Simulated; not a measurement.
# BaFe2Cd2Si2, PBE with spin-orbit coupling: a self-consistent calculation at fixed positions

Program: an electronic-structure code (development build), plane waves with its own PAW datasets. The cell is a known structure type with other elements put in, at an estimated volume. It was generated, and needn't be a real material.

## Input

Lengths are in Å, energies in eV and positions fractional. Keys for the starting density, mixing and convergence are left out.

```yaml
crystal:
  lattice:
    - [2.342371, 4.057101, 0.0]
    - [-2.342371, 4.057101, 0.0]
    - [-2.342371, 1.352363, 8.886478]
  atoms:
    - { symbol: Ba, position: [0.0, 0.0, 0.0] }
    - { symbol: Fe, position: [0.86439, 0.27122, 0.59317], spin: 4, spin_axis: [-0.25217, 0.14559, 0.95667] }
    - { symbol: Fe, position: [0.13561, 0.72878, 0.40683], spin: 4, spin_axis: [-0.25217, 0.14559, 0.95667] }
    - { symbol: Cd, position: [0.42941, 0.14118, 0.28823] }
    - { symbol: Cd, position: [0.57059, 0.85882, 0.71177] }
    - { symbol: Si, position: [0.7579, 0.4842, 0.2737] }
    - { symbol: Si, position: [0.2421, 0.5158, 0.7263] }
kpoints:
  mp_grid: { grid: [5, 5, 2], shift: [0.0, 0.5, 0.5] }
magnetization:
  noncollinear: true
  spin_orbit: true
scf:
  occupations: { method: fermi_dirac }
hamiltonian:
  pseudopotentials: { kind: paw_fr }
  xc: pbe
basis:
  ecutwfc: 420
```

## Result

- Free energy: -32699.8555 eV per cell, -4671.4079 eV per atom (its zero depends on the PAW datasets)
- Energy extrapolated to zero smearing: -32699.7512 eV per cell
- Valence electrons: 90
- k-points at the start of the run: 25
- Spin: spinor wavefunctions
- Total spin moment of the cell: about (-5.1, 2.9, 1.6) μB

Electrons near each atom are the smooth valence density's integral over a sphere (radii in Å: Ba 1.40, Fe 1.40, Cd 1.40, Si 1.40). The spheres may overlap, only waves up to 11 Å⁻¹ are summed, and the values aren't ionic charges. The spin moments are the program's own, under a smooth weight round each atom that overlaps its neighbours', so an atom can show some of a neighbour's spin and they needn't add up to the total.

| Atom | Electrons | Spin moment (x, y, z), μB |
|---|---|---|
| Ba 1 | 7.36 | 0.00, 0.00, 0.00 |
| Fe 2 | 15.03 | -2.34, 1.35, 0.74 |
| Fe 3 | 15.03 | -2.34, 1.35, 0.74 |
| Cd 4 | 18.81 | -0.01, 0.00, 0.00 |
| Cd 5 | 18.81 | -0.01, 0.00, 0.00 |
| Si 6 | 3.10 | -0.01, 0.01, 0.00 |
| Si 7 | 3.10 | -0.01, 0.01, 0.00 |

Long-wave Fourier components of the smooth valence density, as its integral over the cell times exp(-iG·r), in electrons:

| h k l | d, Å | Re | Im |
|---|---|---|---|
| 0 0 1 | 8.886 | -26.9 | 0.00 |
| 0 0 2 | 4.443 | -17.2 | 0.00 |
| 0 1 1 | 4.011 | -5.89 | 0.00 |
| 1 0 0 | 4.011 | -5.90 | 0.00 |
| 1 1 0 | 4.011 | -5.90 | 0.00 |
| 0 1 0 | 3.881 | 17.4 | 0.00 |
| 1 0 -1 | 3.881 | 17.4 | 0.00 |
| 1 1 1 | 3.881 | 17.4 | 0.00 |
| 1 0 1 | 3.466 | -22.2 | 0.00 |
| 0 1 2 | 3.466 | -22.2 | 0.00 |
| 1 1 -1 | 3.466 | -22.2 | 0.00 |
| 0 1 -1 | 3.229 | 11.1 | 0.00 |
| 1 0 -2 | 3.229 | 11.1 | 0.00 |
| 1 1 2 | 3.229 | 11.1 | 0.00 |

This state isn't known to be the ground state.
